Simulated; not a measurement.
# GeCu2Se4Cd, r2SCAN: a self-consistent calculation at fixed positions

Program: an electronic-structure code (development build), plane waves with its own PAW datasets. The cell is strained, with displaced atoms. It was generated, and needn't be a real material.

## Input

Lengths are in Å, energies in eV and positions fractional. Keys for the starting density, mixing and convergence are left out.

```yaml
crystal:
  lattice:
    - [0.050499, 5.789942, 0.060035]
    - [5.664693, 0.050499, 0.086394]
    - [2.774533, 2.8625, -5.430254]
  atoms:
    - { symbol: Ge, position: [0.488979, 0.498966, 0.002269] }
    - { symbol: Cu, position: [0.229607, 0.750024, 0.493791] }
    - { symbol: Cu, position: [0.760618, 0.218762, 0.503673] }
    - { symbol: Se, position: [0.429084, 0.417205, 0.727006] }
    - { symbol: Se, position: [0.591492, 0.162713, 0.252297] }
    - { symbol: Se, position: [0.866447, 0.859941, 0.744395] }
    - { symbol: Se, position: [0.159465, 0.6268, 0.258797] }
    - { symbol: Cd, position: [0.988271, 0.011766, 0.993162] }
kpoints:
  mp_grid: { grid: [4, 4, 3], shift: [0.0, 0.5, 0.0] }
magnetization:
  spin_polarized: false
scf:
  occupations: { method: cold, width: 0.1608 }
  lower_state_search: "off"
hamiltonian:
  pseudopotentials: { kind: paw }
  xc: r2scan
basis:
  ecutwfc: 500
```

## Result

- Free energy: -47748.5826 eV per cell, -5968.5728 eV per atom (its zero depends on the PAW datasets)
- Energy extrapolated to zero smearing: -47748.5826 eV per cell
- Valence electrons: 136
- k-points at the start of the run: 24
- Spin: not polarised

Electrons near each atom are the smooth valence density's integral over a sphere (radii in Å: Ge 1.40, Cu 1.40, Se 1.40, Cd 1.40). The spheres may overlap, only waves up to 11 Å⁻¹ are summed, and the values aren't ionic charges.

| Atom | Electrons |
|---|---|
| Ge 1 | 13.31 |
| Cu 2 | 18.79 |
| Cu 3 | 18.57 |
| Se 4 | 15.22 |
| Se 5 | 15.26 |
| Se 6 | 15.27 |
| Se 7 | 15.33 |
| Cd 8 | 18.72 |

Long-wave Fourier components of the smooth valence density, as its integral over the cell times exp(-iG·r), in electrons:

| h k l | d, Å | Re | Im |
|---|---|---|---|
| 0 0 1 | 5.501 | -8.68 | 0.18 |
| 1 0 0 | 5.166 | 1.10 | 0.74 |
| 0 1 0 | 5.097 | 2.83 | 0.87 |
| 1 0 1 | 5.080 | -6.60 | 3.23 |
| 0 1 1 | 4.974 | -1.04 | -1.05 |
| 1 1 1 | 4.083 | -4.51 | -3.83 |
| 1 -1 0 | 4.013 | -3.89 | 0.76 |
| 1 1 0 | 3.337 | 62.5 | 48.7 |
| 1 -1 1 | 3.253 | 50.6 | 45.8 |
| 1 -1 -1 | 3.231 | 53.6 | -44.1 |
| 1 1 2 | 3.223 | 48.2 | -38.1 |
| 1 0 -1 | 3.127 | 9.97 | -0.47 |
| 0 1 -1 | 3.121 | 6.30 | -1.47 |
| 1 0 2 | 3.070 | 14.2 | 4.33 |

This state isn't known to be the ground state.
